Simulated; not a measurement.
# Bi2HB2, a composed functional: a self-consistent calculation at fixed positions

Program: an electronic-structure code (development build), plane waves with its own PAW datasets. The cell is a known structure type with other elements put in, at an estimated volume. It was generated, and needn't be a real material.

## Input

Lengths are in Å, energies in eV and positions fractional. Keys for the starting density, mixing and convergence are left out.

```yaml
crystal:
  lattice:
    - [3.448843, 0.0, 0.0]
    - [1.724421, -6.491797, 0.0]
    - [0.0, 0.0, -3.371643]
  atoms:
    - { symbol: Bi, position: [0.14596, 0.70808, 0.0] }
    - { symbol: Bi, position: [0.85404, 0.29192, 0.0] }
    - { symbol: H, position: [0.5, 0.0, 0.5] }
    - { symbol: B, position: [0.7068, 0.5864, 0.5] }
    - { symbol: B, position: [0.2932, 0.4136, 0.5] }
kpoints:
  mp_grid: { grid: [5, 3, 5], shift: [0.5, 0.5, 0.5] }
magnetization:
  spin_polarized: false
scf:
  occupations: { method: methfessel_paxton, width: 0.126 }
  lower_state_search: "off"
hamiltonian:
  pseudopotentials: { kind: paw }
  xc: { exchange: rpbe, correlation: lyp }
basis:
  ecutwfc: 420
```

## Result

- Free energy: -25113.8554 eV per cell, -5022.7711 eV per atom (its zero depends on the PAW datasets)
- Energy extrapolated to zero smearing: -25113.8545 eV per cell
- Valence electrons: 37
- k-points at the start of the run: 24
- Spin: not polarised

Electrons near each atom are the smooth valence density's integral over a sphere (radii in Å: Bi 1.40, H 0.66, B 1.15). The spheres may overlap, only waves up to 11 Å⁻¹ are summed, and the values aren't ionic charges.

| Atom | Electrons |
|---|---|
| Bi 1 | 12.94 |
| Bi 2 | 12.94 |
| H 3 | 0.57 |
| B 4 | 2.83 |
| B 5 | 2.83 |

Long-wave Fourier components of the smooth valence density, as its integral over the cell times exp(-iG·r), in electrons:

| h k l | d, Å | Re | Im |
|---|---|---|---|
| 0 1 0 | 6.492 | -9.95 | 0.00 |
| 0 0 1 | 3.372 | 13.5 | 0.00 |
| 1 0 0 | 3.333 | 8.86 | 0.00 |
| 1 1 0 | 3.333 | 8.86 | 0.00 |
| 0 2 0 | 3.246 | -12.6 | 0.00 |
| 0 1 1 | 2.992 | -2.46 | 0.00 |
| 0 1 -1 | 2.992 | -2.46 | 0.00 |
| 1 2 0 | 2.697 | -11.8 | 0.00 |
| 1 -1 0 | 2.697 | -11.8 | 0.00 |
| 1 0 1 | 2.370 | 8.21 | 0.00 |
| 1 0 -1 | 2.370 | 8.21 | 0.00 |
| 1 1 1 | 2.370 | 8.21 | 0.00 |
| 1 1 -1 | 2.370 | 8.21 | 0.00 |
| 0 2 1 | 2.338 | -11.3 | 0.00 |

This state isn't known to be the ground state.
